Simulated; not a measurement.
# TmPb3, PBE: a self-consistent calculation at fixed positions

Program: an electronic-structure code (development build), plane waves with its own PAW datasets. The cell is strained, with displaced atoms. It was generated, and needn't be a real material.

## Input

Lengths are in Å, energies in eV and positions fractional. Keys for the starting density, mixing and convergence are left out.

```yaml
crystal:
  lattice:
    - [4.792404, -0.011156, -0.00431]
    - [-0.011156, 4.793999, -0.005016]
    - [-0.00431, -0.005016, 4.803178]
  atoms:
    - { symbol: Tm, position: [0.994695, 0.012136, 0.984128] }
    - { symbol: Pb, position: [0.983217, 0.536111, 0.50603] }
    - { symbol: Pb, position: [0.48997, 0.017979, 0.481069] }
    - { symbol: Pb, position: [0.514248, 0.485225, 0.015809] }
kpoints:
  mp_grid: { grid: [4, 4, 4], shift: [0.5, 0.5, 0.0] }
magnetization:
  spin_polarized: true
scf:
  occupations: { method: fermi_dirac }
hamiltonian:
  pseudopotentials: { kind: paw }
  xc: pbe
basis:
  ecutwfc: 420
```

## Result

- Free energy: -48632.0403 eV per cell, -12158.0101 eV per atom (its zero depends on the PAW datasets)
- Energy extrapolated to zero smearing: -48631.9165 eV per cell
- Valence electrons: 65
- k-points at the start of the run: 32
- Spin: collinear
- Total spin moment of the cell: about 1.1 μB

Electrons near each atom are the smooth valence density's integral over a sphere (radii in Å: Tm 1.40, Pb 1.40). The spheres may overlap, only waves up to 11 Å⁻¹ are summed, and the values aren't ionic charges. The spin moments are the program's own, from other spheres that don't overlap.

| Atom | Electrons | Spin moment, μB |
|---|---|---|
| Tm 1 | 20.87 | 1.22 |
| Pb 2 | 12.07 | -0.01 |
| Pb 3 | 12.06 | -0.01 |
| Pb 4 | 12.08 | -0.01 |

Long-wave Fourier components of the smooth valence density, as its integral over the cell times exp(-iG·r), in electrons:

| h k l | d, Å | Re | Im |
|---|---|---|---|
| 0 0 1 | 4.803 | 8.57 | 0.01 |
| 0 1 0 | 4.794 | 8.81 | -1.26 |
| 1 0 0 | 4.792 | 8.61 | 2.04 |
| 1 -1 0 | 3.397 | 8.69 | -3.91 |
| 0 1 -1 | 3.397 | 8.30 | -4.20 |
| 1 0 -1 | 3.396 | 8.37 | -2.87 |
| 0 1 1 | 3.389 | 8.02 | -1.80 |
| 1 0 1 | 3.389 | 8.21 | 4.77 |
| 1 1 0 | 3.381 | 8.40 | 0.75 |
| 1 -1 1 | 2.774 | 34.4 | 5.20 |
| 1 -1 -1 | 2.773 | 35.0 | 2.45 |
| 1 1 -1 | 2.768 | 35.2 | -3.15 |
| 1 1 1 | 2.761 | 35.3 | -0.41 |
| 0 0 2 | 2.402 | 30.1 | 2.47 |

This state isn't known to be the ground state. An open f shell has many self-consistent states, and a run often ends in a higher one.
